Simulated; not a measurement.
# CsAuSb6, PBE0: a self-consistent calculation at fixed positions

Program: an electronic-structure code (development build), plane waves with its own PAW datasets. The cell is a known structure type with other elements put in, at an estimated volume. It was generated, and needn't be a real material.

## Input

Lengths are in Å, energies in eV and positions fractional. Keys for the starting density, mixing and convergence are left out.

```yaml
crystal:
  lattice:
    - [4.638439, 2.678005, 3.017621]
    - [-4.638439, 2.678005, 3.017621]
    - [0.0, -5.356011, 3.017621]
  atoms:
    - { symbol: Cs, position: [0.5, 0.5001, 0.5] }
    - { symbol: Au, position: [0.0, 0.0, 0.0] }
    - { symbol: Sb, position: [0.2787, 0.2787, 0.9493] }
    - { symbol: Sb, position: [0.9493, 0.2787, 0.2787] }
    - { symbol: Sb, position: [0.2787, 0.9493, 0.2787] }
    - { symbol: Sb, position: [0.0507, 0.7213, 0.7213] }
    - { symbol: Sb, position: [0.7213, 0.7213, 0.0507] }
    - { symbol: Sb, position: [0.7213, 0.0507, 0.7213] }
kpoints:
  mp_grid: { grid: [2, 2, 2], shift: [0, 0, 0] }
magnetization:
  spin_polarized: false
scf:
  occupations: { method: gaussian, width: 0.0149 }
hamiltonian:
  pseudopotentials: { kind: paw }
  xc: pbe0
basis:
  ecutwfc: 420
```

## Result

The hybrid ran on the mesh above. Its free energy and density were then corrected to a 3×3×3 mesh, by adding the change that a PBE run showed between the two meshes.

- Free energy: -57742.4917 eV per cell, -7217.8115 eV per atom (its zero depends on the PAW datasets)
- Valence electrons: 118
- k-points at the start of the run: 6
- Spin: not polarised

Electrons near each atom are the smooth valence density's integral over a sphere (radii in Å: Cs 1.40, Au 1.40, Sb 1.40). The spheres may overlap, only waves up to 11 Å⁻¹ are summed, and the values aren't ionic charges.

| Atom | Electrons |
|---|---|
| Cs 1 | 6.77 |
| Au 2 | 19.31 |
| Sb 3 | 13.24 |
| Sb 4 | 13.24 |
| Sb 5 | 13.24 |
| Sb 6 | 13.24 |
| Sb 7 | 13.24 |
| Sb 8 | 13.24 |

Long-wave Fourier components of the smooth valence density, as its integral over the cell times exp(-iG·r), in electrons:

| h k l | d, Å | Re | Im |
|---|---|---|---|
| 1 0 0 | 6.009 | 25.1 | 0.00 |
| 0 0 1 | 6.009 | 25.1 | 0.00 |
| 0 1 0 | 6.009 | 25.1 | 0.00 |
| 1 0 -1 | 4.638 | 21.6 | 0.00 |
| 1 -1 0 | 4.638 | 21.7 | 0.00 |
| 0 1 -1 | 4.638 | 21.7 | 0.00 |
| 0 1 1 | 3.944 | 4.46 | 0.00 |
| 1 1 0 | 3.944 | 4.46 | 0.00 |
| 1 0 1 | 3.944 | 4.45 | 0.00 |
| 1 -1 -1 | 3.672 | 32.2 | 0.00 |
| 1 1 -1 | 3.672 | 32.2 | 0.00 |
| 1 -1 1 | 3.672 | 32.3 | 0.00 |
| 1 1 1 | 3.018 | -44.3 | 0.00 |
| 2 0 0 | 3.005 | -4.34 | 0.00 |

This state isn't known to be the ground state.
